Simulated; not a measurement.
# Rb2VCl6, RPBE: a self-consistent calculation at fixed positions

Program: an electronic-structure code (development build), plane waves with its own PAW datasets. The cell is a known structure type with other elements put in, at an estimated volume. It was generated, and needn't be a real material.

## Input

Lengths are in Å, energies in eV and positions fractional. Keys for the starting density, mixing and convergence are left out.

```yaml
crystal:
  lattice:
    - [0.0, 4.94005459, 4.94005459]
    - [4.94005459, 0.0, 4.94005459]
    - [4.94005459, 4.94005459, 0.0]
  atoms:
    - { symbol: Rb, position: [0.25, 0.25, 0.25] }
    - { symbol: Rb, position: [0.75, 0.75, 0.75] }
    - { symbol: V, position: [0.0, 0.0, 0.0] }
    - { symbol: Cl, position: [0.76, 0.24, 0.24] }
    - { symbol: Cl, position: [0.24, 0.76, 0.24] }
    - { symbol: Cl, position: [0.24, 0.76, 0.76] }
    - { symbol: Cl, position: [0.76, 0.24, 0.76] }
    - { symbol: Cl, position: [0.24, 0.24, 0.76] }
    - { symbol: Cl, position: [0.76, 0.76, 0.24] }
kpoints:
  mp_grid: { grid: [3, 3, 3], shift: [0.0, 0.0, 0.0] }
magnetization:
  spin_polarized: false
scf:
  occupations: { method: fermi_dirac, width: 0.0369 }
  lower_state_search: "off"
hamiltonian:
  pseudopotentials: { kind: paw }
  xc: rpbe
basis:
  ecutwfc: 420
```

## Result

- Free energy: -15978.0721 eV per cell, -1775.3413 eV per atom (its zero depends on the PAW datasets)
- Energy extrapolated to zero smearing: -15978.0412 eV per cell
- Valence electrons: 73
- k-points at the start of the run: 4
- Spin: not polarised

Electrons near each atom are the smooth valence density's integral over a sphere (radii in Å: Rb 1.40, V 1.40, Cl 1.28). The spheres may overlap, only waves up to 11 Å⁻¹ are summed, and the values aren't ionic charges.

| Atom | Electrons |
|---|---|
| Rb 1 | 7.46 |
| Rb 2 | 7.46 |
| V 3 | 12.10 |
| Cl 4 | 6.22 |
| Cl 5 | 6.22 |
| Cl 6 | 6.22 |
| Cl 7 | 6.22 |
| Cl 8 | 6.22 |
| Cl 9 | 6.22 |

Long-wave Fourier components of the smooth valence density, as its integral over the cell times exp(-iG·r), in electrons:

| h k l | d, Å | Re | Im |
|---|---|---|---|
| 0 0 1 | 5.704 | 13.3 | 0.00 |
| 0 1 0 | 5.704 | 13.3 | 0.00 |
| 1 0 0 | 5.704 | 13.3 | 0.00 |
| 1 1 1 | 5.704 | 13.3 | 0.00 |
| 0 1 1 | 4.940 | 8.72 | 0.00 |
| 1 0 1 | 4.940 | 8.72 | 0.00 |
| 1 1 0 | 4.940 | 8.72 | 0.00 |
| 0 1 -1 | 3.493 | 10.5 | 0.00 |
| 1 0 -1 | 3.493 | 10.5 | 0.00 |
| 1 1 2 | 3.493 | 10.5 | 0.00 |
| 1 2 1 | 3.493 | 10.5 | 0.00 |
| 1 -1 0 | 3.493 | 10.5 | 0.00 |
| 2 1 1 | 3.493 | 10.5 | 0.00 |
| 0 1 2 | 2.979 | 7.67 | 0.00 |

This state isn't known to be the ground state.
